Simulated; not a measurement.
# Sb2V2, a composed functional +U: a self-consistent calculation at fixed positions

Program: an electronic-structure code (development build), plane waves with its own PAW datasets. The cell is a known structure type with other elements put in, at an estimated volume. It was generated, and needn't be a real material.

## Input

Lengths are in Å, energies in eV and positions fractional. Keys for the starting density, mixing and convergence are left out.

```yaml
crystal:
  lattice:
    - [2.19573193, 3.80311682, 0.0]
    - [-2.19573193, 3.80311682, 0.0]
    - [0.0, 0.0, 7.07950835]
  atoms:
    - { symbol: Sb, position: [0.3333, 0.3334, 0.382] }
    - { symbol: Sb, position: [0.6666, 0.6667, 0.882] }
    - { symbol: V, position: [0.3333, 0.3334, 0.0] }
    - { symbol: V, position: [0.6666, 0.6667, 0.5] }
kpoints:
  mp_grid: { grid: [5, 5, 3], shift: [0.0, 0.0, 0.5] }
magnetization:
  spin_polarized: false
scf:
  occupations: { method: gaussian, width: 0.1451 }
  lower_state_search: "off"
hamiltonian:
  pseudopotentials: { kind: paw }
  xc:
    exchange: { pbe: { weight: 1.0, kappa: 0.683, mu: 0.1778 } }
    correlation: pbesol
  hubbard:
    projectors: all-electron-ortho-atomic
    sites: [{ species: V, l: d, u_eff: 2.56 }]
basis:
  ecutwfc: 420
```

## Result

- Free energy: -18706.3437 eV per cell, -4676.5859 eV per atom (its zero depends on the PAW datasets)
- Energy extrapolated to zero smearing: -18706.3201 eV per cell
- Valence electrons: 56
- k-points at the start of the run: 18
- Spin: not polarised

Electrons near each atom are the smooth valence density's integral over a sphere (radii in Å: Sb 1.40, V 1.40). The spheres may overlap, only waves up to 11 Å⁻¹ are summed, and the values aren't ionic charges.

| Atom | Electrons |
|---|---|
| Sb 1 | 13.30 |
| Sb 2 | 13.30 |
| V 3 | 11.90 |
| V 4 | 11.90 |

Eigenvalues of the Hubbard occupation matrices (for one spin):

- V 3 3d: 0.10 0.10 0.53 0.53 0.64
- V 4 3d: 0.10 0.10 0.53 0.53 0.64

Long-wave Fourier components of the smooth valence density, as its integral over the cell times exp(-iG·r), in electrons:

| h k l | d, Å | Re | Im |
|---|---|---|---|
| 0 1 0 | 3.803 | -20.1 | 0.01 |
| 1 0 0 | 3.803 | -20.1 | -0.01 |
| 1 1 0 | 3.803 | -20.1 | 0.00 |
| 0 0 2 | 3.540 | 20.1 | 20.1 |
| 0 1 1 | 3.350 | -11.3 | -3.01 |
| 0 1 -1 | 3.350 | 11.3 | -3.01 |
| 1 0 1 | 3.350 | -11.3 | -3.01 |
| 1 0 -1 | 3.350 | 11.3 | -3.01 |
| 1 1 1 | 3.350 | 11.3 | 3.01 |
| 1 1 -1 | 3.350 | -11.3 | 3.01 |
| 0 1 2 | 2.591 | -8.09 | -7.80 |
| 0 1 -2 | 2.591 | -8.08 | 7.81 |
| 1 0 2 | 2.591 | -8.08 | -7.81 |
| 1 0 -2 | 2.591 | -8.09 | 7.80 |

A later search on this cell and these settings reached a state 20 meV per atom lower, so the state above isn't the ground state.
